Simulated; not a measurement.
# LiRhF5, PBE +U with spin-orbit coupling: a self-consistent calculation at fixed positions

Program: an electronic-structure code (development build), plane waves with its own PAW datasets. The cell is a crystal's, with a point defect. It was generated, and needn't be a real material.

## Input

Lengths are in Å, energies in eV and positions fractional. Keys for the starting density, mixing and convergence are left out.

```yaml
crystal:
  lattice:
    - [2.468522, 4.470491, 0.080111]
    - [-2.491785, 4.483922, 0.03198]
    - [0.051086, -2.926542, 4.542778]
  atoms:
    - { symbol: Li, position: [0.525445, 0.498223, 0.562669] }
    - { symbol: Rh, position: [0.992811, 0.015499, 0.013021], spin: 1, spin_axis: [0.00945, -0.54154, 0.84062] }
    - { symbol: F, position: [0.24055, 0.868494, 0.791119] }
    - { symbol: F, position: [0.660165, 0.225801, 0.774119] }
    - { symbol: F, position: [0.910667, 0.644101, 0.774185] }
    - { symbol: F, position: [0.358874, 0.800128, 0.235585] }
    - { symbol: F, position: [0.163121, 0.299576, 0.212566] }
kpoints:
  mp_grid: { grid: [4, 4, 4], shift: [0.0, 0.0, 0.5] }
magnetization:
  noncollinear: true
  spin_orbit: true
scf:
  occupations: { method: fermi_dirac }
hamiltonian:
  pseudopotentials: { kind: paw_fr }
  xc: pbe
  hubbard:
    sites: [{ species: Rh, l: d, u_eff: 3.91 }]
    projectors: all-electron-ortho-atomic
basis:
  ecutwfc: 420
```

## Result

- Free energy: -10645.4688 eV per cell, -1520.7813 eV per atom (its zero depends on the PAW datasets)
- Energy extrapolated to zero smearing: -10645.4687 eV per cell
- Valence electrons: 55
- k-points at the start of the run: 64
- Spin: spinor wavefunctions
- Total spin moment of the cell: about (-0.5, -0.6, 0.6) μB

Electrons near each atom are the smooth valence density's integral over a sphere (radii in Å: Li 1.40, Rh 1.40, F 0.96). The spheres may overlap, only waves up to 11 Å⁻¹ are summed, and the values aren't ionic charges. The spin moments are the program's own, under a smooth weight round each atom that overlaps its neighbours', so an atom can show some of a neighbour's spin and they needn't add up to the total.

| Atom | Electrons | Spin moment (x, y, z), μB |
|---|---|---|
| Li 1 | 3.08 | -0.01, -0.01, 0.00 |
| Rh 2 | 18.12 | -0.31, -0.34, 0.34 |
| F 3 | 6.78 | -0.01, -0.01, 0.01 |
| F 4 | 6.82 | -0.09, -0.10, 0.09 |
| F 5 | 6.73 | -0.06, -0.07, 0.07 |
| F 6 | 6.78 | -0.07, -0.08, 0.08 |
| F 7 | 6.81 | -0.08, -0.09, 0.09 |

Eigenvalues of the Hubbard occupation matrices (spin and orbital together):

- Rh 2 4d: 0.35 0.37 0.38 0.43 0.44 0.99 0.99 0.99 0.99 0.99

Long-wave Fourier components of the smooth valence density, as its integral over the cell times exp(-iG·r), in electrons:

| h k l | d, Å | Re | Im |
|---|---|---|---|
| 0 0 1 | 4.578 | 16.8 | 6.08 |
| 1 1 -1 | 4.224 | 19.7 | -7.12 |
| 1 0 0 | 4.163 | 12.3 | -6.96 |
| 0 1 0 | 4.140 | 11.8 | 2.17 |
| 1 1 0 | 3.794 | 14.8 | -5.25 |
| 0 1 -1 | 3.682 | 16.8 | -0.38 |
| 1 0 -1 | 3.614 | 26.3 | -2.81 |
| 1 0 1 | 2.729 | 1.25 | -0.36 |
| 1 1 -2 | 2.692 | 11.2 | 2.01 |
| 0 1 1 | 2.689 | 8.76 | -1.30 |
| 1 2 -1 | 2.563 | -0.04 | -4.84 |
| 2 1 -1 | 2.550 | -0.14 | 4.73 |
| 1 -1 0 | 2.480 | 0.75 | -3.92 |
| 1 1 1 | 2.368 | 0.10 | 3.65 |

This state isn't known to be the ground state.
